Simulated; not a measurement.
# Er2Co4, PBE: a self-consistent calculation at fixed positions

Program: an electronic-structure code (development build), plane waves with its own PAW datasets. The cell is a known structure type with other elements put in, then strained and with its atoms displaced. It was generated, and needn't be a real material.

## Input

Lengths are in Å, energies in eV and positions fractional. Keys for the starting density, mixing and convergence are left out.

```yaml
crystal:
  lattice:
    - [-0.00948, 3.536886, 3.565139]
    - [3.565167, -0.01959, 3.575249]
    - [3.544295, 3.526124, 0.001281]
  atoms:
    - { symbol: Er, position: [0.9226, 0.026734, 0.005188] }
    - { symbol: Er, position: [0.229027, 0.258668, 0.295327] }
    - { symbol: Co, position: [0.733137, 0.63337, 0.602105] }
    - { symbol: Co, position: [0.152382, 0.562194, 0.616163] }
    - { symbol: Co, position: [0.631475, 0.629545, 0.131026] }
    - { symbol: Co, position: [0.594837, 0.160483, 0.563219] }
kpoints:
  mp_grid: { grid: [5, 4, 5], shift: [0.0, 0.0, 0.5] }
magnetization:
  spin_polarized: true
scf:
  occupations: { method: fermi_dirac, width: 0.0183 }
hamiltonian:
  pseudopotentials: { kind: paw }
  xc: pbe
basis:
  ecutwfc: 420
```

## Result

- Free energy: -44677.4380 eV per cell, -7446.2397 eV per atom (its zero depends on the PAW datasets)
- Energy extrapolated to zero smearing: -44677.4332 eV per cell
- Valence electrons: 112
- k-points at the start of the run: 51
- Spin: collinear
- Total spin moment of the cell: about 9.6 μB

Electrons near each atom are the smooth valence density's integral over a sphere (radii in Å: Er 1.40, Co 1.39). The spheres may overlap, only waves up to 11 Å⁻¹ are summed, and the values aren't ionic charges. The spin moments are the program's own, from other spheres that don't overlap.

| Atom | Electrons | Spin moment, μB |
|---|---|---|
| Er 1 | 20.28 | 2.55 |
| Er 2 | 20.34 | 2.56 |
| Co 3 | 17.35 | 1.19 |
| Co 4 | 17.41 | 1.22 |
| Co 5 | 16.86 | 1.21 |
| Co 6 | 17.11 | 1.17 |

Long-wave Fourier components of the smooth valence density, as its integral over the cell times exp(-iG·r), in electrons:

| h k l | d, Å | Re | Im |
|---|---|---|---|
| 0 1 0 | 4.126 | -9.13 | -5.64 |
| 1 0 0 | 4.111 | 2.56 | 12.2 |
| 1 1 1 | 4.096 | 9.97 | -10.2 |
| 0 0 1 | 4.094 | -13.4 | -3.89 |
| 1 1 0 | 3.570 | -13.5 | 6.97 |
| 0 1 1 | 3.559 | 6.47 | 3.36 |
| 1 0 1 | 3.541 | 1.73 | 13.5 |
| 1 2 1 | 2.525 | 24.7 | 9.08 |
| 1 -1 0 | 2.521 | 23.1 | 4.79 |
| 0 1 -1 | 2.517 | 26.1 | 9.21 |
| 1 0 -1 | 2.516 | 19.0 | 3.45 |
| 2 1 1 | 2.511 | 27.9 | 21.7 |
| 1 1 2 | 2.500 | 20.9 | 15.1 |
| 1 2 0 | 2.155 | 35.7 | 14.3 |

This state isn't known to be the ground state. An open f shell has many self-consistent states, and a run often ends in a higher one.
